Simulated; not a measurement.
# Ag4Ca2, a composed functional: a self-consistent calculation at fixed positions

Program: an electronic-structure code (development build), plane waves with its own PAW datasets. The cell is a known structure type with other elements put in, at an estimated volume. It was generated, and needn't be a real material.

## Input

Lengths are in Å, energies in eV and positions fractional. Keys for the starting density, mixing and convergence are left out.

```yaml
crystal:
  lattice:
    - [-2.335284, 3.676914, 4.009271]
    - [4.670569, 0.0, 0.0]
    - [2.335284, 3.676914, -4.009271]
  atoms:
    - { symbol: Ag, position: [0.23, 0.17, 0.89] }
    - { symbol: Ag, position: [0.61, 0.17, 0.27] }
    - { symbol: Ag, position: [0.77, 0.83, 0.11] }
    - { symbol: Ag, position: [0.39, 0.83, 0.73] }
    - { symbol: Ca, position: [0.79, 0.54, 0.71] }
    - { symbol: Ca, position: [0.21, 0.46, 0.29] }
kpoints:
  mp_grid: { grid: [4, 5, 4], shift: [0.0, 0.0, 0.0] }
magnetization:
  spin_polarized: false
scf:
  occupations: { method: fermi_dirac, width: 0.0123 }
  lower_state_search: "off"
hamiltonian:
  pseudopotentials: { kind: paw }
  xc: { exchange: r2scan, correlation: pbe }
basis:
  ecutwfc: 500
```

## Result

- Free energy: -34058.8094 eV per cell, -5676.4682 eV per atom (its zero depends on the PAW datasets)
- Energy extrapolated to zero smearing: -34058.8089 eV per cell
- Valence electrons: 96
- k-points at the start of the run: 27
- Spin: not polarised

Electrons near each atom are the smooth valence density's integral over a sphere (radii in Å: Ag 1.40, Ca 1.40). The spheres may overlap, only waves up to 11 Å⁻¹ are summed, and the values aren't ionic charges.

| Atom | Electrons |
|---|---|
| Ag 1 | 18.16 |
| Ag 2 | 18.16 |
| Ag 3 | 18.16 |
| Ag 4 | 18.16 |
| Ca 5 | 8.35 |
| Ca 6 | 8.35 |

Long-wave Fourier components of the smooth valence density, as its integral over the cell times exp(-iG·r), in electrons:

| h k l | d, Å | Re | Im |
|---|---|---|---|
| 0 0 1 | 5.420 | 17.5 | 0.00 |
| 1 0 0 | 5.420 | -17.5 | 0.00 |
| 0 1 0 | 4.036 | 15.7 | 0.00 |
| 1 -1 -1 | 4.036 | 15.7 | 0.00 |
| 1 0 -1 | 4.009 | -20.1 | 0.00 |
| 1 0 1 | 3.677 | 29.0 | 0.00 |
| 0 1 -1 | 2.811 | 19.9 | 0.00 |
| 1 1 0 | 2.811 | -19.9 | 0.00 |
| 2 -1 -1 | 2.811 | -20.0 | 0.00 |
| 1 -1 -2 | 2.811 | 20.0 | 0.00 |
| 0 1 2 | 2.718 | 26.3 | 0.00 |
| 1 1 1 | 2.718 | 26.3 | 0.00 |
| 1 -1 1 | 2.718 | 26.3 | 0.00 |
| 2 -1 0 | 2.718 | 26.3 | 0.00 |

This state isn't known to be the ground state.
